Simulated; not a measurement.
# O3SrHf, PBE: a self-consistent calculation at fixed positions

Program: an electronic-structure code (development build), plane waves with its own PAW datasets. The cell is disordered. It was generated, and needn't be a real material.

## Input

Lengths are in Å, energies in eV and positions fractional. Keys for the starting density, mixing and convergence are left out.

```yaml
crystal:
  lattice:
    - [4.306362, -0.070472, 0.159735]
    - [0.543872, 4.031941, -0.022786]
    - [1.203942, 0.860179, 4.510365]
  atoms:
    - { symbol: O, position: [0.525707, 0.866381, 0.527882] }
    - { symbol: O, position: [0.818324, 0.072442, 0.581076] }
    - { symbol: O, position: [0.894849, 0.466808, 0.147062] }
    - { symbol: Sr, position: [0.456938, 0.195627, 0.045037] }
    - { symbol: Hf, position: [0.075435, 0.54923, 0.577003] }
kpoints:
  mp_grid: { grid: [5, 5, 4], shift: [0.5, 0.0, 0.5] }
magnetization:
  spin_polarized: false
scf:
  occupations: { method: fermi_dirac }
  lower_state_search: "off"
hamiltonian:
  pseudopotentials: { kind: paw }
  xc: pbe
basis:
  ecutwfc: 420
```

## Result

- Free energy: -20966.3409 eV per cell, -4193.2682 eV per atom (its zero depends on the PAW datasets)
- Energy extrapolated to zero smearing: -20966.3146 eV per cell
- Valence electrons: 54
- k-points at the start of the run: 50
- Spin: not polarised

Electrons near each atom are the smooth valence density's integral over a sphere (radii in Å: O 0.95, Sr 1.40, Hf 1.40). The spheres may overlap, only waves up to 11 Å⁻¹ are summed, and the values aren't ionic charges.

| Atom | Electrons |
|---|---|
| O 1 | 5.53 |
| O 2 | 5.61 |
| O 3 | 5.53 |
| Sr 4 | 8.20 |
| Hf 5 | 23.68 |

Long-wave Fourier components of the smooth valence density, as the integral over the cell of the density times exp(-iG·r), in electrons:

| h k l | d, Å | Re | Im |
|---|---|---|---|
| 0 0 1 | 4.472 | -18.8 | 7.10 |
| 1 0 0 | 4.122 | 13.3 | -2.15 |
| 0 1 0 | 3.972 | -14.1 | 0.86 |
| 1 0 1 | 3.543 | -11.0 | 10.0 |
| 0 1 1 | 3.284 | 3.12 | -14.1 |
| 1 1 0 | 2.953 | -17.5 | 12.3 |
| 1 1 1 | 2.950 | -1.46 | -10.1 |
| 1 -1 0 | 2.776 | -22.8 | 4.41 |
| 0 1 -1 | 2.731 | 10.2 | -8.20 |
| 1 0 -1 | 2.692 | -15.0 | -2.17 |
| 1 -1 1 | 2.417 | 7.00 | -17.2 |
| 1 -1 -1 | 2.305 | 17.6 | -7.71 |
| 0 0 2 | 2.236 | 14.3 | -20.3 |
| 1 0 2 | 2.233 | 0.69 | -14.1 |

This state isn't known to be the ground state.
